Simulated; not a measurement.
# P2F2Cl2, r2SCAN: a self-consistent calculation at fixed positions

Program: an electronic-structure code (development build), plane waves with its own PAW datasets. The cell is a known structure type with other elements put in, at an estimated volume. It was generated, and needn't be a real material.

## Input

Lengths are in Å, energies in eV and positions fractional. Keys for the starting density, mixing and convergence are left out.

```yaml
crystal:
  lattice:
    - [3.774031, 0.0, 0.0]
    - [0.0, 3.774031, 0.0]
    - [0.0, 0.0, 6.645456]
  atoms:
    - { symbol: P, position: [0.0, 0.5, 0.2] }
    - { symbol: P, position: [0.5, 0.0, 0.8] }
    - { symbol: F, position: [0.0, 0.0, 0.0] }
    - { symbol: F, position: [0.5, 0.5, 0.0] }
    - { symbol: Cl, position: [0.0, 0.5, 0.65] }
    - { symbol: Cl, position: [0.5, 0.0, 0.35] }
kpoints:
  mp_grid: { grid: [5, 5, 3], shift: [0.5, 0.5, 0.0] }
magnetization:
  spin_polarized: false
scf:
  occupations: { method: fermi_dirac, width: 0.1126 }
  lower_state_search: "off"
hamiltonian:
  pseudopotentials: { kind: paw }
  xc: r2scan
basis:
  ecutwfc: 500
```

## Result

- Free energy: -5299.8324 eV per cell, -883.3054 eV per atom (its zero depends on the PAW datasets)
- Energy extrapolated to zero smearing: -5299.7509 eV per cell
- Valence electrons: 38
- k-points at the start of the run: 12
- Spin: not polarised

Electrons near each atom are the smooth valence density's integral over a sphere (radii in Å: P 1.39, F 0.96, Cl 1.28). The spheres may overlap, only waves up to 11 Å⁻¹ are summed, and the values aren't ionic charges.

| Atom | Electrons |
|---|---|
| P 1 | 3.68 |
| P 2 | 3.68 |
| F 3 | 6.64 |
| F 4 | 6.64 |
| Cl 5 | 6.11 |
| Cl 6 | 6.11 |

Long-wave Fourier components of the smooth valence density, as its integral over the cell times exp(-iG·r), in electrons:

| h k l | d, Å | Re | Im |
|---|---|---|---|
| 0 0 1 | 6.646 | 8.52 | 0.00 |
| 0 0 2 | 3.323 | 5.83 | 0.00 |
| 0 1 1 | 3.282 | 0.00 | -2.80 |
| 0 1 -1 | 3.282 | 0.00 | 2.80 |
| 1 0 1 | 3.282 | 0.00 | 2.80 |
| 1 0 -1 | 3.282 | 0.00 | -2.80 |
| 1 1 0 | 2.669 | 2.11 | 0.00 |
| 1 -1 0 | 2.669 | 2.11 | 0.00 |
| 0 1 2 | 2.494 | 0.00 | 5.76 |
| 0 1 -2 | 2.494 | 0.00 | -5.76 |
| 1 0 2 | 2.494 | 0.00 | -5.76 |
| 1 0 -2 | 2.494 | 0.00 | 5.76 |
| 1 1 1 | 2.476 | 12.0 | 0.00 |
| 1 1 -1 | 2.476 | 12.0 | 0.00 |

This state isn't known to be the ground state.
